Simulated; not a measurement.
# Lu2Mo2O8, a composed functional: a self-consistent calculation at fixed positions

Program: an electronic-structure code (development build), plane waves with its own PAW datasets. The cell is a known structure type with other elements put in, at an estimated volume. It was generated, and needn't be a real material.

## Input

Lengths are in Å, energies in eV and positions fractional. Keys for the starting density, mixing and convergence are left out.

```yaml
crystal:
  lattice:
    - [-3.58960582, 3.58960582, 3.20985461]
    - [3.58960582, -3.58960582, 3.20985461]
    - [3.58960582, 3.58960582, -3.20985461]
  atoms:
    - { symbol: Lu, position: [0.875, 0.125, 0.75] }
    - { symbol: Lu, position: [0.125, 0.875, 0.25] }
    - { symbol: Mo, position: [0.625, 0.375, 0.25] }
    - { symbol: Mo, position: [0.375, 0.625, 0.75] }
    - { symbol: O, position: [0.6482, 0.21, 0.4382] }
    - { symbol: O, position: [0.21, 0.2718, 0.5618] }
    - { symbol: O, position: [0.2718, 0.21, 0.0618] }
    - { symbol: O, position: [0.21, 0.6482, 0.9382] }
    - { symbol: O, position: [0.3518, 0.79, 0.5618] }
    - { symbol: O, position: [0.79, 0.3518, 0.0618] }
    - { symbol: O, position: [0.7282, 0.79, 0.9382] }
    - { symbol: O, position: [0.79, 0.7282, 0.4382] }
kpoints:
  mp_grid: { grid: [4, 4, 4], shift: [0.5, 0.5, 0.5] }
magnetization:
  spin_polarized: false
scf:
  occupations: { method: fermi_dirac }
  lower_state_search: "off"
hamiltonian:
  pseudopotentials: { kind: paw }
  xc: { exchange: { b88: 0.71, rpbe: 0.29 }, correlation: pbe }
basis:
  ecutwfc: 420
```

## Result

- Free energy: -44017.2275 eV per cell, -3668.1023 eV per atom (its zero depends on the PAW datasets)
- Energy extrapolated to zero smearing: -44017.0851 eV per cell
- Valence electrons: 126
- k-points at the start of the run: 11
- Spin: not polarised

Electrons near each atom are the smooth valence density's integral over a sphere (radii in Å: Lu 1.40, Mo 1.40, O 0.95). The spheres may overlap, only waves up to 11 Å⁻¹ are summed, and the values aren't ionic charges.

| Atom | Electrons |
|---|---|
| Lu 1 | 22.82 |
| Lu 2 | 22.82 |
| Mo 3 | 15.27 |
| Mo 4 | 15.27 |
| O 5 | 5.86 |
| O 6 | 5.86 |
| O 7 | 5.86 |
| O 8 | 5.86 |
| O 9 | 5.86 |
| O 10 | 5.86 |
| O 11 | 5.86 |
| O 12 | 5.86 |

Long-wave Fourier components of the smooth valence density, as its integral over the cell times exp(-iG·r), in electrons:

| h k l | d, Å | Re | Im |
|---|---|---|---|
| 0 1 0 | 4.785 | 12.1 | 0.00 |
| 0 1 -1 | 4.785 | -12.1 | 0.00 |
| 1 0 0 | 4.785 | 12.1 | 0.00 |
| 1 0 -1 | 4.785 | 12.1 | 0.00 |
| 1 -1 1 | 3.590 | -60.9 | 0.00 |
| 1 -1 -1 | 3.590 | 60.9 | 0.00 |
| 2 -1 -1 | 2.872 | 3.76 | 0.00 |
| 0 1 1 | 2.872 | 3.76 | 0.00 |
| 0 1 -2 | 2.872 | -3.76 | 0.00 |
| 1 0 1 | 2.872 | -3.76 | 0.00 |
| 1 0 -2 | 2.872 | -3.76 | 0.00 |
| 1 -2 0 | 2.872 | -3.76 | 0.00 |
| 1 -2 1 | 2.872 | -3.76 | 0.00 |
| 2 -1 0 | 2.872 | -3.76 | 0.00 |

This state isn't known to be the ground state.
